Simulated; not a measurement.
# Se4Gd2Li2, PBE +U: a self-consistent calculation at fixed positions

Program: an electronic-structure code (development build), plane waves with its own PAW datasets. The cell is a known structure type with other elements put in, at an estimated volume. It was generated, and needn't be a real material.

## Input

Lengths are in Å, energies in eV and positions fractional. Keys for the starting density, mixing and convergence are left out.

```yaml
crystal:
  lattice:
    - [0.0, 5.13049591, 0.0]
    - [5.13049591, 0.0, 0.0]
    - [2.56524796, 2.56524796, -5.78971048]
  atoms:
    - { symbol: Se, position: [0.219, 0.219, 0.562] }
    - { symbol: Se, position: [0.969, 0.469, 0.062] }
    - { symbol: Se, position: [0.531, 0.031, 0.938] }
    - { symbol: Se, position: [0.781, 0.781, 0.438] }
    - { symbol: Gd, position: [0.0, 0.0, 0.0] }
    - { symbol: Gd, position: [0.75, 0.25, 0.5] }
    - { symbol: Li, position: [0.5, 0.5, 0.0] }
    - { symbol: Li, position: [0.25, 0.75, 0.5] }
kpoints:
  mp_grid: { grid: [4, 4, 3], shift: [0.5, 0.5, 0.5] }
magnetization:
  spin_polarized: true
scf:
  occupations: { method: fermi_dirac }
hamiltonian:
  pseudopotentials: { kind: paw }
  xc: pbe
  hubbard:
    projectors: all-electron-ortho-atomic
    sites: [{ species: Gd, l: f, u_eff: 6.12 }]
basis:
  ecutwfc: 420
```

## Result

- Free energy: -40958.3968 eV per cell, -5119.7996 eV per atom (its zero depends on the PAW datasets)
- Energy extrapolated to zero smearing: -40958.3967 eV per cell
- Valence electrons: 106
- k-points at the start of the run: 24 (the crystal's symmetry wasn't imposed)
- Spin: collinear
- Total spin moment of the cell: about 0.0 μB

Electrons near each atom are the smooth valence density's integral over a sphere (radii in Å: Se 1.40, Gd 1.40, Li 1.40). The spheres may overlap, only waves up to 11 Å⁻¹ are summed, and the values aren't ionic charges. The spin moments are the program's own, from other spheres that don't overlap.

| Atom | Electrons | Spin moment, μB |
|---|---|---|
| Se 1 | 15.45 | -0.01 |
| Se 2 | 15.45 | 0.01 |
| Se 3 | 15.45 | 0.01 |
| Se 4 | 15.45 | -0.01 |
| Gd 5 | 16.25 | -6.90 |
| Gd 6 | 16.25 | 6.90 |
| Li 7 | 2.75 | 0.00 |
| Li 8 | 2.75 | 0.00 |

Long-wave Fourier components of the smooth valence density, as its integral over the cell times exp(-iG·r), in electrons:

| h k l | d, Å | Re | Im |
|---|---|---|---|
| 0 1 1 | 4.691 | 16.9 | 16.9 |
| 1 0 1 | 4.691 | 16.9 | -16.9 |
| 0 1 0 | 4.691 | 16.9 | -16.9 |
| 1 0 0 | 4.691 | 16.9 | 16.9 |
| 0 1 2 | 3.084 | -3.53 | 3.53 |
| 1 0 2 | 3.084 | -3.53 | -3.53 |
| 0 1 -1 | 3.084 | -3.53 | -3.53 |
| 1 0 -1 | 3.084 | -3.53 | 3.53 |
| 1 1 2 | 3.074 | -16.2 | 0.00 |
| 1 -1 1 | 3.074 | -16.2 | 0.00 |
| 1 -1 -1 | 3.074 | -16.2 | 0.00 |
| 1 1 0 | 3.074 | -16.2 | 0.00 |
| 0 0 2 | 2.895 | 54.3 | 0.00 |
| 0 2 1 | 2.565 | 60.5 | 0.00 |

This state isn't known to be the ground state.
